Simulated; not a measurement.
# ZrOs, PBE: a self-consistent calculation at fixed positions

Program: an electronic-structure code (development build), plane waves with its own PAW datasets. The cell is strained, with displaced atoms. It was generated, and needn't be a real material.

## Input

Lengths are in Å, energies in eV and positions fractional. Keys for the starting density, mixing and convergence are left out.

```yaml
crystal:
  lattice:
    - [3.234922, -0.042671, 0.055823]
    - [-0.042671, 3.311384, -0.114513]
    - [0.055823, -0.114513, 3.313043]
  atoms:
    - { symbol: Zr, position: [0.509036, 0.493132, 0.477092] }
    - { symbol: Os, position: [0.981156, 0.995225, 0.995988] }
kpoints:
  mp_grid: { grid: [6, 5, 5], shift: [0.0, 0.0, 0.0] }
magnetization:
  spin_polarized: false
scf:
  occupations: { method: fermi_dirac }
  lower_state_search: "off"
hamiltonian:
  pseudopotentials: { kind: paw }
  xc: pbe
basis:
  ecutwfc: 420
```

## Result

- Free energy: -15569.4186 eV per cell, -7784.7093 eV per atom (its zero depends on the PAW datasets)
- Energy extrapolated to zero smearing: -15569.4149 eV per cell
- Valence electrons: 28
- k-points at the start of the run: 76
- Spin: not polarised

Electrons near each atom are the smooth valence density's integral over a sphere (radii in Å: Zr 1.40, Os 1.40). The spheres may overlap, only waves up to 11 Å⁻¹ are summed, and the values aren't ionic charges.

| Atom | Electrons |
|---|---|
| Zr 1 | 10.25 |
| Os 2 | 14.88 |

Long-wave Fourier components of the smooth valence density, as its integral over the cell times exp(-iG·r), in electrons:

| h k l | d, Å | Re | Im |
|---|---|---|---|
| 0 0 1 | 3.306 | 3.46 | -0.71 |
| 0 1 0 | 3.305 | 3.40 | 0.01 |
| 1 0 0 | 3.233 | 3.29 | 1.55 |
| 0 1 -1 | 2.421 | 11.3 | -0.41 |
| 1 0 1 | 2.350 | 10.8 | 1.32 |
| 1 -1 0 | 2.340 | 10.7 | 0.17 |
| 1 1 0 | 2.283 | 10.3 | 0.89 |
| 1 0 -1 | 2.274 | 10.2 | -0.19 |
| 0 1 1 | 2.261 | 10.1 | 1.07 |
| 1 -1 1 | 1.978 | 1.82 | 0.42 |
| 1 1 -1 | 1.900 | 1.71 | 1.00 |
| 1 1 1 | 1.858 | 1.60 | 0.40 |
| 1 -1 -1 | 1.848 | 1.69 | 0.90 |
| 0 0 2 | 1.653 | 5.16 | 0.72 |

This state isn't known to be the ground state.
